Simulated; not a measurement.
# Cs3GaF6, r2SCAN: a self-consistent calculation at fixed positions

Program: an electronic-structure code (development build), plane waves with its own PAW datasets. The cell is strained, with displaced atoms. It was generated, and needn't be a real material.

## Input

Lengths are in Å, energies in eV and positions fractional. Keys for the starting density, mixing and convergence are left out.

```yaml
crystal:
  lattice:
    - [-0.001002, 4.77595, 4.774522]
    - [4.770982, 0.004173, 4.769346]
    - [4.777975, 4.777766, -0.002819]
  atoms:
    - { symbol: Cs, position: [0.736117, 0.762775, 0.765072] }
    - { symbol: Cs, position: [0.214422, 0.290488, 0.228296] }
    - { symbol: Cs, position: [0.996612, 0.023491, 0.989963] }
    - { symbol: Ga, position: [0.496444, 0.520522, 0.488583] }
    - { symbol: F, position: [0.282175, 0.673259, 0.728196] }
    - { symbol: F, position: [0.677581, 0.253266, 0.707067] }
    - { symbol: F, position: [0.695396, 0.361262, 0.290984] }
    - { symbol: F, position: [0.336958, 0.692631, 0.25351] }
    - { symbol: F, position: [0.67292, 0.695476, 0.302558] }
    - { symbol: F, position: [0.2966, 0.296583, 0.697602] }
kpoints:
  mp_grid: { grid: [3, 3, 3], shift: [0.0, 0.5, 0.5] }
magnetization:
  spin_polarized: false
scf:
  occupations: { method: fermi_dirac }
  lower_state_search: "off"
hamiltonian:
  pseudopotentials: { kind: paw }
  xc: r2scan
basis:
  ecutwfc: 500
```

## Result

- Free energy: -25717.9572 eV per cell, -2571.7957 eV per atom (its zero depends on the PAW datasets)
- Energy extrapolated to zero smearing: -25717.9572 eV per cell
- Valence electrons: 82
- k-points at the start of the run: 14
- Spin: not polarised

Electrons near each atom are the smooth valence density's integral over a sphere (radii in Å: Cs 1.40, Ga 1.40, F 0.96). The spheres may overlap, only waves up to 11 Å⁻¹ are summed, and the values aren't ionic charges.

| Atom | Electrons |
|---|---|
| Cs 1 | 6.66 |
| Cs 2 | 6.67 |
| Cs 3 | 6.72 |
| Ga 4 | 14.15 |
| F 5 | 6.74 |
| F 6 | 6.74 |
| F 7 | 6.84 |
| F 8 | 6.75 |
| F 9 | 6.85 |
| F 10 | 6.73 |

Long-wave Fourier components of the smooth valence density, as its integral over the cell times exp(-iG·r), in electrons:

| h k l | d, Å | Re | Im |
|---|---|---|---|
| 0 0 1 | 5.517 | -12.3 | -0.41 |
| 1 0 0 | 5.515 | -19.1 | -0.45 |
| 1 1 1 | 5.513 | -23.2 | -1.48 |
| 0 1 0 | 5.507 | -20.0 | 0.89 |
| 0 1 1 | 4.775 | 21.7 | 6.21 |
| 1 0 1 | 4.775 | 21.0 | 0.11 |
| 1 1 0 | 4.773 | 19.9 | -1.79 |
| 1 0 -1 | 3.379 | 12.1 | -3.72 |
| 1 1 2 | 3.378 | 14.2 | -0.16 |
| 2 1 1 | 3.377 | 16.7 | -2.60 |
| 0 1 -1 | 3.375 | 10.3 | -5.26 |
| 1 -1 0 | 3.374 | 15.2 | 5.78 |
| 1 2 1 | 3.373 | 16.4 | 0.98 |
| 0 1 2 | 2.881 | -2.53 | -2.71 |

This state isn't known to be the ground state.
